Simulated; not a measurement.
# H2SrGa2, r2SCAN: a self-consistent calculation at fixed positions

Program: an electronic-structure code (development build), plane waves with its own PAW datasets. The cell is a known structure type with other elements put in, at an estimated volume. It was generated, and needn't be a real material.

## Input

Lengths are in Å, energies in eV and positions fractional. Keys for the starting density, mixing and convergence are left out.

```yaml
crystal:
  lattice:
    - [2.222739, 3.849895, 0.0]
    - [-2.222739, 3.849895, 0.0]
    - [0.0, 0.0, 4.809178]
  atoms:
    - { symbol: H, position: [0.3333, 0.3334, 0.1232] }
    - { symbol: H, position: [0.6667, 0.6666, 0.8768] }
    - { symbol: Sr, position: [0.0, 0.0, 0.0] }
    - { symbol: Ga, position: [0.3333, 0.3334, 0.468] }
    - { symbol: Ga, position: [0.6667, 0.6666, 0.532] }
kpoints:
  mp_grid: { grid: [5, 5, 4], shift: [0.0, 0.0, 0.0] }
magnetization:
  spin_polarized: false
scf:
  occupations: { method: cold, width: 0.0621 }
  lower_state_search: "off"
hamiltonian:
  pseudopotentials: { kind: paw }
  xc: r2scan
basis:
  ecutwfc: 500
```

## Result

- Free energy: -11170.0372 eV per cell, -2234.0074 eV per atom (its zero depends on the PAW datasets)
- Energy extrapolated to zero smearing: -11170.0367 eV per cell
- Valence electrons: 38
- k-points at the start of the run: 33
- Spin: not polarised

Electrons near each atom are the smooth valence density's integral over a sphere (radii in Å: H 0.66, Sr 1.40, Ga 1.40). The spheres may overlap, only waves up to 11 Å⁻¹ are summed, and the values aren't ionic charges.

| Atom | Electrons |
|---|---|
| H 1 | 0.68 |
| H 2 | 0.68 |
| Sr 3 | 7.97 |
| Ga 4 | 12.24 |
| Ga 5 | 12.24 |

Long-wave Fourier components of the smooth valence density, as its integral over the cell times exp(-iG·r), in electrons:

| h k l | d, Å | Re | Im |
|---|---|---|---|
| 0 0 1 | 4.809 | -13.6 | 0.00 |
| 0 1 0 | 3.850 | -5.23 | 0.00 |
| 1 0 0 | 3.850 | -5.22 | 0.00 |
| 1 1 0 | 3.850 | -5.22 | 0.00 |
| 0 1 1 | 3.006 | 9.00 | 0.00 |
| 0 1 -1 | 3.006 | 17.0 | 0.00 |
| 1 0 1 | 3.006 | 8.98 | 0.00 |
| 1 0 -1 | 3.006 | 17.0 | 0.00 |
| 1 1 1 | 3.006 | 17.0 | 0.00 |
| 1 1 -1 | 3.006 | 8.98 | 0.00 |
| 0 0 2 | 2.405 | 18.1 | 0.00 |
| 1 -1 0 | 2.223 | 18.9 | 0.00 |
| 1 2 0 | 2.223 | 18.9 | 0.00 |
| 2 1 0 | 2.223 | 18.9 | 0.00 |

This state isn't known to be the ground state.
